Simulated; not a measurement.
# O2Te3Hf7, PBE: a self-consistent calculation at fixed positions

Program: an electronic-structure code (development build), plane waves with its own PAW datasets. The cell is a known structure type with other elements put in, then strained and with its atoms displaced. It was generated, and needn't be a real material.

## Input

Lengths are in Å, energies in eV and positions fractional. Keys for the starting density, mixing and convergence are left out.

```yaml
crystal:
  lattice:
    - [-0.022925, 4.403983, -0.032328]
    - [4.139635, -0.022925, -0.035975]
    - [2.154688, 2.277098, -11.49257]
  atoms:
    - { symbol: O, position: [0.128307, 0.108484, 0.816167] }
    - { symbol: O, position: [0.901423, 0.92822, 0.182106] }
    - { symbol: Te, position: [0.335089, 0.269981, 0.372654] }
    - { symbol: Te, position: [0.666209, 0.72005, 0.625267] }
    - { symbol: Hf, position: [0.552053, 0.069373, 0.831025] }
    - { symbol: Hf, position: [0.101678, 0.586407, 0.813379] }
    - { symbol: Hf, position: [0.420549, 0.92353, 0.194063] }
    - { symbol: Hf, position: [0.873835, 0.410341, 0.197612] }
    - { symbol: Hf, position: [0.004586, 0.990231, 0.001854] }
    - { symbol: Te, position: [0.525875, 0.501569, 0.998293] }
    - { symbol: Hf, position: [0.171104, 0.162783, 0.637294] }
    - { symbol: Hf, position: [0.831519, 0.817229, 0.368786] }
kpoints:
  mp_grid: { grid: [4, 5, 2], shift: [0.5, 0.5, 0.5] }
magnetization:
  spin_polarized: false
scf:
  occupations: { method: fermi_dirac }
  lower_state_search: "off"
hamiltonian:
  pseudopotentials: { kind: paw }
  xc: pbe
basis:
  ecutwfc: 420
```

## Result

- Free energy: -132124.5449 eV per cell, -11010.3787 eV per atom (its zero depends on the PAW datasets)
- Energy extrapolated to zero smearing: -132124.4167 eV per cell
- Valence electrons: 242
- k-points at the start of the run: 20
- Spin: not polarised

Electrons near each atom are the smooth valence density's integral over a sphere (radii in Å: O 0.95, Te 1.40, Hf 1.40). The spheres may overlap, only waves up to 11 Å⁻¹ are summed, and the values aren't ionic charges.

| Atom | Electrons |
|---|---|
| O 1 | 6.05 |
| O 2 | 5.98 |
| Te 3 | 14.36 |
| Te 4 | 14.28 |
| Hf 5 | 24.70 |
| Hf 6 | 24.69 |
| Hf 7 | 24.51 |
| Hf 8 | 24.67 |
| Hf 9 | 24.56 |
| Te 10 | 14.39 |
| Hf 11 | 24.25 |
| Hf 12 | 24.28 |

Long-wave Fourier components of the smooth valence density, as its integral over the cell times exp(-iG·r), in electrons:

| h k l | d, Å | Re | Im |
|---|---|---|---|
| 0 0 1 | 11.456 | 29.2 | -1.88 |
| 0 0 2 | 5.728 | -40.4 | 7.00 |
| 1 0 1 | 4.336 | 31.9 | 1.11 |
| 1 0 0 | 4.312 | 18.2 | -0.34 |
| 0 1 1 | 4.085 | 16.9 | -0.80 |
| 0 1 0 | 4.061 | 34.6 | 2.00 |
| 1 0 2 | 3.840 | -2.00 | 1.55 |
| 0 0 3 | 3.819 | -1.83 | 10.7 |
| 1 0 -1 | 3.790 | -25.4 | -0.45 |
| 0 1 2 | 3.666 | -6.14 | 1.51 |
| 0 1 -1 | 3.613 | -6.43 | -0.64 |
| 1 0 3 | 3.199 | 13.9 | -6.18 |
| 1 0 -2 | 3.151 | 7.84 | 6.35 |
| 0 1 3 | 3.098 | 17.2 | 4.70 |

This state isn't known to be the ground state.
